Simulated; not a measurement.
# Sn3Y, PBE: a self-consistent calculation at fixed positions

Program: an electronic-structure code (development build), plane waves with its own PAW datasets. The cell matches entry 4343790 of the Crystallography Open Database, at 0.989 times its volume per atom.

## Input

Lengths are in Å, energies in eV and positions fractional. Keys for the starting density, mixing and convergence are left out.

```yaml
crystal:
  lattice:
    - [4.648682, 0.0, 0.0]
    - [0.0, 4.648682, 0.0]
    - [0.0, 0.0, 4.648682]
  atoms:
    - { symbol: Sn, position: [0.0, 0.5, 0.5] }
    - { symbol: Sn, position: [0.5, 0.0, 0.5] }
    - { symbol: Sn, position: [0.5, 0.5, 0.0] }
    - { symbol: "Y", position: [0.0, 0.0, 0.0] }
kpoints:
  mp_grid: { grid: [4, 4, 4], shift: [0.5, 0.5, 0.5] }
magnetization:
  spin_polarized: false
scf:
  occupations: { method: fermi_dirac, width: 0.0772 }
  lower_state_search: "off"
hamiltonian:
  pseudopotentials: { kind: paw }
  xc: pbe
basis:
  ecutwfc: 420
```

## Result

- Free energy: -21923.0212 eV per cell, -5480.7553 eV per atom (its zero depends on the PAW datasets)
- Energy extrapolated to zero smearing: -21922.9858 eV per cell
- Valence electrons: 53
- k-points at the start of the run: 4
- Spin: not polarised

Electrons near each atom are the smooth valence density's integral over a sphere (radii in Å: Sn 1.40, Y 1.40). The spheres may overlap, only waves up to 11 Å⁻¹ are summed, and the values aren't ionic charges.

| Atom | Electrons |
|---|---|
| Sn 1 | 12.26 |
| Sn 2 | 12.26 |
| Sn 3 | 12.26 |
| Y 4 | 8.88 |

Long-wave Fourier components of the smooth valence density, as its integral over the cell times exp(-iG·r), in electrons:

| h k l | d, Å | Re | Im |
|---|---|---|---|
| 0 0 1 | 4.649 | -3.16 | 0.00 |
| 0 1 0 | 4.649 | -3.16 | 0.00 |
| 1 0 0 | 4.649 | -3.16 | 0.00 |
| 0 1 1 | 3.287 | -3.08 | 0.00 |
| 0 1 -1 | 3.287 | -3.08 | 0.00 |
| 1 0 1 | 3.287 | -3.08 | 0.00 |
| 1 0 -1 | 3.287 | -3.08 | 0.00 |
| 1 1 0 | 3.287 | -3.08 | 0.00 |
| 1 -1 0 | 3.287 | -3.08 | 0.00 |
| 1 1 1 | 2.684 | 26.5 | 0.00 |
| 1 1 -1 | 2.684 | 26.5 | 0.00 |
| 1 -1 1 | 2.684 | 26.5 | 0.00 |
| 1 -1 -1 | 2.684 | 26.5 | 0.00 |
| 0 0 2 | 2.324 | 22.5 | 0.00 |

This state isn't known to be the ground state.
